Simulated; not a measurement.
# Ga8Eu2N, r2SCAN: a self-consistent calculation at fixed positions

Program: an electronic-structure code (development build), plane waves with its own PAW datasets. The cell is a crystal's, with a point defect. It was generated, and needn't be a real material.

## Input

Lengths are in Å, energies in eV and positions fractional. Keys for the starting density, mixing and convergence are left out.

```yaml
crystal:
  lattice:
    - [-2.300167, 6.84257, 5.49556]
    - [4.546269, 0.003758, -0.026939]
    - [2.307682, 2.280395, -5.491891]
  atoms:
    - { symbol: Ga, position: [0.381466, 0.259643, 0.859829] }
    - { symbol: Ga, position: [0.872879, 0.271839, 0.39035] }
    - { symbol: Ga, position: [0.128644, 0.731569, 0.612071] }
    - { symbol: Ga, position: [0.602792, 0.710716, 0.140113] }
    - { symbol: Ga, position: [0.1945, 0.388212, 0.423561] }
    - { symbol: Ga, position: [0.698282, 0.375162, 0.946272] }
    - { symbol: Ga, position: [0.310458, 0.631875, 0.067124] }
    - { symbol: Ga, position: [0.804076, 0.633604, 0.555988] }
    - { symbol: Eu, position: [0.999796, 0.997929, 0.009992] }
    - { symbol: Eu, position: [0.504965, 0.005814, 0.495653] }
    - { symbol: "N", position: [0.673689, 0.353597, 0.223275] }
kpoints:
  mp_grid: { grid: [2, 4, 3], shift: [0.5, 0.5, 0.0] }
magnetization:
  spin_polarized: false
scf:
  occupations: { method: fermi_dirac }
  lower_state_search: standard
hamiltonian:
  pseudopotentials: { kind: paw }
  xc: r2scan
total_charge: -1
basis:
  ecutwfc: 500
```

## Result

- Free energy: -48244.2073 eV per cell, -4385.8370 eV per atom (its zero depends on the PAW datasets)
- Energy extrapolated to zero smearing: -48244.0384 eV per cell
- Valence electrons: 144
- k-points at the start of the run: 12
- Spin: not polarised

Electrons near each atom are the smooth valence density's integral over a sphere (radii in Å: Ga 1.40, Eu 1.40, N 1.02). The spheres may overlap, only waves up to 11 Å⁻¹ are summed, and the values aren't ionic charges.

| Atom | Electrons |
|---|---|
| Ga 1 | 11.99 |
| Ga 2 | 12.55 |
| Ga 3 | 11.98 |
| Ga 4 | 12.78 |
| Ga 5 | 12.11 |
| Ga 6 | 12.51 |
| Ga 7 | 12.14 |
| Ga 8 | 12.11 |
| Eu 9 | 14.66 |
| Eu 10 | 14.69 |
| N 11 | 5.30 |

Long-wave Fourier components of the smooth valence density, as its integral over the cell times exp(-iG·r), in electrons:

| h k l | d, Å | Re | Im |
|---|---|---|---|
| 1 0 0 | 8.425 | -4.18 | 3.99 |
| 0 0 1 | 5.700 | -1.95 | -7.83 |
| 1 0 -1 | 5.479 | -19.6 | -2.62 |
| 1 -1 -1 | 4.217 | 0.40 | -2.65 |
| 2 0 0 | 4.212 | -7.48 | -3.05 |
| 1 0 1 | 4.210 | -2.53 | 1.70 |
| 0 1 0 | 4.181 | -13.8 | -2.50 |
| 0 1 1 | 4.011 | -1.07 | 3.33 |
| 1 -1 0 | 3.990 | -3.39 | -3.87 |
| 2 0 -1 | 3.952 | 8.56 | 0.04 |
| 2 -1 -1 | 3.570 | 5.50 | 4.99 |
| 1 1 0 | 3.541 | 6.47 | -1.06 |
| 1 1 1 | 3.223 | 21.0 | -8.48 |
| 2 -1 0 | 3.217 | 23.9 | 0.45 |

This state isn't known to be the ground state.
